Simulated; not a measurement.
# Rh4As4, a composed functional: a self-consistent calculation at fixed positions

Program: an electronic-structure code (development build), plane waves with its own PAW datasets. The cell matches entry 9017395 of the Crystallography Open Database, at 0.983 times its volume per atom.

## Input

Lengths are in Å, energies in eV and positions fractional. Keys for the starting density, mixing and convergence are left out.

```yaml
crystal:
  lattice:
    - [5.587518, 0.0, 0.0]
    - [0.0, 3.559308, 0.0]
    - [0.0, 0.0, 5.965321]
  atoms:
    - { symbol: Rh, position: [0.05, 0.25, 0.21] }
    - { symbol: Rh, position: [0.45, 0.75, 0.71] }
    - { symbol: Rh, position: [0.55, 0.25, 0.29] }
    - { symbol: Rh, position: [0.95, 0.75, 0.79] }
    - { symbol: As, position: [0.21, 0.25, 0.58] }
    - { symbol: As, position: [0.29, 0.75, 0.08] }
    - { symbol: As, position: [0.71, 0.25, 0.92] }
    - { symbol: As, position: [0.79, 0.75, 0.42] }
kpoints:
  mp_grid: { grid: [2, 3, 2], shift: [0, 0, 0] }
magnetization:
  spin_polarized: false
scf:
  occupations: { method: gaussian, width: 0.0492 }
hamiltonian:
  pseudopotentials: { kind: paw }
  xc: { exchange: pbe, correlation: pbe, exx: { coeff: 0.426 } }
basis:
  ecutwfc: 420
```

## Result

The hybrid ran on the mesh above. Its free energy and density were then corrected to a 3×5×3 mesh, by adding the change that a PBE run showed between the two meshes.

- Free energy: -45058.1065 eV per cell, -5632.2633 eV per atom (its zero depends on the PAW datasets)
- Valence electrons: 128
- k-points at the start of the run: 8
- Spin: not polarised

Electrons near each atom are the smooth valence density's integral over a sphere (radii in Å: Rh 1.40, As 1.40). The spheres may overlap, only waves up to 11 Å⁻¹ are summed, and the values aren't ionic charges.

| Atom | Electrons |
|---|---|
| Rh 1 | 16.74 |
| Rh 2 | 16.74 |
| Rh 3 | 16.74 |
| Rh 4 | 16.74 |
| As 5 | 14.49 |
| As 6 | 14.49 |
| As 7 | 14.49 |
| As 8 | 14.49 |

Long-wave Fourier components of the smooth valence density, as its integral over the cell times exp(-iG·r), in electrons:

| h k l | d, Å | Re | Im |
|---|---|---|---|
| 1 0 1 | 4.078 | 2.12 | 0.00 |
| 1 0 -1 | 4.078 | 2.12 | 0.00 |
| 0 1 1 | 3.057 | -22.8 | 0.00 |
| 0 1 -1 | 3.057 | 22.8 | 0.00 |
| 0 0 2 | 2.983 | -16.2 | 0.00 |
| 2 0 0 | 2.794 | -0.72 | 0.00 |
| 1 1 1 | 2.682 | 28.3 | 0.00 |
| 1 1 -1 | 2.682 | 28.3 | 0.00 |
| 1 -1 1 | 2.682 | -28.3 | 0.00 |
| 1 -1 -1 | 2.682 | -28.3 | 0.00 |
| 1 0 2 | 2.631 | -35.5 | 0.00 |
| 1 0 -2 | 2.631 | 35.5 | 0.00 |
| 2 0 1 | 2.530 | -12.8 | 0.00 |
| 2 0 -1 | 2.530 | 12.8 | 0.00 |

This state isn't known to be the ground state.
